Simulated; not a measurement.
# Tm2Li2, r2SCAN: a self-consistent calculation at fixed positions

Program: an electronic-structure code (development build), plane waves with its own PAW datasets. The cell is a known structure type with other elements put in, at an estimated volume. It was generated, and needn't be a real material.

## Input

Lengths are in Å, energies in eV and positions fractional. Keys for the starting density, mixing and convergence are left out.

```yaml
crystal:
  lattice:
    - [3.2458237, 3.2458237, 0.0]
    - [3.2458237, -3.2458237, 0.0]
    - [0.0, 0.0, 3.2458237]
  atoms:
    - { symbol: Tm, position: [0.0, 0.5, 0.5], spin: 2.0 }
    - { symbol: Tm, position: [0.5, 0.0, 0.5], spin: -2.0 }
    - { symbol: Li, position: [0.0, 0.0, 0.0] }
    - { symbol: Li, position: [0.5, 0.5, 0.0] }
kpoints:
  mp_grid: { grid: [4, 4, 6], shift: [0.0, 0.0, 0.0] }
magnetization:
  spin_polarized: true
scf:
  occupations: { method: tetrahedron }
hamiltonian:
  pseudopotentials: { kind: paw }
  xc: r2scan
basis:
  ecutwfc: 500
```

## Result

- Free energy: -26253.5482 eV per cell, -6563.3871 eV per atom (its zero depends on the PAW datasets)
- Valence electrons: 52
- k-points at the start of the run: 52 (the crystal's symmetry wasn't imposed)
- Spin: collinear
- Total spin moment of the cell: about 0.0 μB

Electrons near each atom are the smooth valence density's integral over a sphere (radii in Å: Tm 1.40, Li 1.40). The spheres may overlap, only waves up to 11 Å⁻¹ are summed, and the values aren't ionic charges. The spin moments are the program's own, from other spheres that don't overlap.

| Atom | Electrons | Spin moment, μB |
|---|---|---|
| Tm 1 | 20.95 | 1.69 |
| Tm 2 | 20.95 | -1.69 |
| Li 3 | 3.27 | 0.00 |
| Li 4 | 3.27 | 0.00 |

Long-wave Fourier components of the smooth valence density, as its integral over the cell times exp(-iG·r), in electrons:

| h k l | d, Å | Re | Im |
|---|---|---|---|
| 0 0 1 | 3.246 | -28.7 | 0.00 |
| 1 1 0 | 3.246 | -28.6 | 0.00 |
| 1 -1 0 | 3.246 | -28.6 | 0.00 |
| 0 2 0 | 2.295 | 29.3 | 0.00 |
| 1 1 1 | 2.295 | 29.3 | 0.00 |
| 1 1 -1 | 2.295 | 29.3 | 0.00 |
| 1 -1 1 | 2.295 | 29.3 | 0.00 |
| 1 -1 -1 | 2.295 | 29.3 | 0.00 |
| 2 0 0 | 2.295 | 29.3 | 0.00 |
| 0 2 1 | 1.874 | -19.0 | 0.00 |
| 0 2 -1 | 1.874 | -19.0 | 0.00 |
| 2 0 1 | 1.874 | -19.0 | 0.00 |
| 2 0 -1 | 1.874 | -19.0 | 0.00 |
| 1 2 1 | 1.735 | -0.03 | 0.00 |

This state isn't known to be the ground state. An open f shell has many self-consistent states, and a run often ends in a higher one.
